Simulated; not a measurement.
# Yb2Lu2N6H6, r2SCAN: a self-consistent calculation at fixed positions

Program: an electronic-structure code (development build), plane waves with its own PAW datasets. The cell is disordered. It was generated, and needn't be a real material.

## Input

Lengths are in Å, energies in eV and positions fractional. Keys for the starting density, mixing and convergence are left out.

```yaml
crystal:
  lattice:
    - [6.063649, -0.612529, -0.116762]
    - [1.179554, 5.422083, 0.062957]
    - [-0.621879, -0.224473, 6.012209]
  atoms:
    - { symbol: Yb, position: [0.233161, 0.077784, 0.318845] }
    - { symbol: Yb, position: [0.204833, 0.587722, 0.585072] }
    - { symbol: Lu, position: [0.897906, 0.866198, 0.929285] }
    - { symbol: Lu, position: [0.392193, 0.082804, 0.842745] }
    - { symbol: "N", position: [0.005038, 0.49783, 0.187571] }
    - { symbol: "N", position: [0.77618, 0.192899, 0.584931] }
    - { symbol: "N", position: [0.544398, 0.713822, 0.404936] }
    - { symbol: "N", position: [0.613437, 0.563652, 0.77746] }
    - { symbol: "N", position: [0.809696, 0.263668, 0.171159] }
    - { symbol: "N", position: [0.512933, 0.388437, 0.162039] }
    - { symbol: H, position: [0.035059, 0.181532, 0.659449] }
    - { symbol: H, position: [0.504491, 0.374347, 0.421355] }
    - { symbol: H, position: [0.365737, 0.527966, 0.961728] }
    - { symbol: H, position: [0.244669, 0.660059, 0.211339] }
    - { symbol: H, position: [0.741021, 0.540601, 0.062868] }
    - { symbol: H, position: [0.854837, 0.445801, 0.380408] }
kpoints:
  mp_grid: { grid: [3, 3, 3], shift: [0.0, 0.5, 0.5] }
magnetization:
  spin_polarized: false
scf:
  occupations: { method: fermi_dirac, width: 0.0782 }
  lower_state_search: standard
hamiltonian:
  pseudopotentials: { kind: paw }
  xc: r2scan
basis:
  ecutwfc: 500
```

## Result

- Free energy: -59483.9839 eV per cell, -3717.7490 eV per atom (its zero depends on the PAW datasets)
- Energy extrapolated to zero smearing: -59483.8818 eV per cell
- Valence electrons: 134
- k-points at the start of the run: 14
- Spin: not polarised

Electrons near each atom are the smooth valence density's integral over a sphere (radii in Å: Yb 1.40, Lu 1.40, N 1.02, H 0.66). The spheres may overlap, only waves up to 11 Å⁻¹ are summed, and the values aren't ionic charges.

| Atom | Electrons |
|---|---|
| Yb 1 | 22.08 |
| Yb 2 | 22.09 |
| Lu 3 | 22.74 |
| Lu 4 | 22.78 |
| N 5 | 4.57 |
| N 6 | 4.31 |
| N 7 | 4.31 |
| N 8 | 4.37 |
| N 9 | 4.53 |
| N 10 | 4.48 |
| H 11 | 0.57 |
| H 12 | 0.51 |
| H 13 | 0.52 |
| H 14 | 0.55 |
| H 15 | 0.47 |
| H 16 | 0.47 |

Long-wave Fourier components of the smooth valence density, as its integral over the cell times exp(-iG·r), in electrons:

| h k l | d, Å | Re | Im |
|---|---|---|---|
| 1 0 0 | 6.018 | 3.15 | -29.3 |
| 0 0 1 | 6.003 | 4.23 | 10.6 |
| 0 1 0 | 5.511 | 19.1 | 0.57 |
| 1 0 -1 | 4.513 | 5.41 | 32.9 |
| 1 1 0 | 4.303 | -10.0 | 10.4 |
| 0 1 -1 | 4.130 | 36.8 | -0.54 |
| 1 0 1 | 4.028 | -0.75 | 18.2 |
| 0 1 1 | 3.992 | 9.50 | 3.72 |
| 1 -1 0 | 3.861 | 6.22 | -21.9 |
| 1 1 -1 | 3.690 | 17.2 | 14.9 |
| 1 1 1 | 3.332 | -37.0 | 4.91 |
| 1 -1 -1 | 3.322 | 23.0 | -14.2 |
| 1 -1 1 | 3.178 | 15.8 | -27.7 |
| 2 0 0 | 3.009 | -17.7 | 19.1 |

This state isn't known to be the ground state.
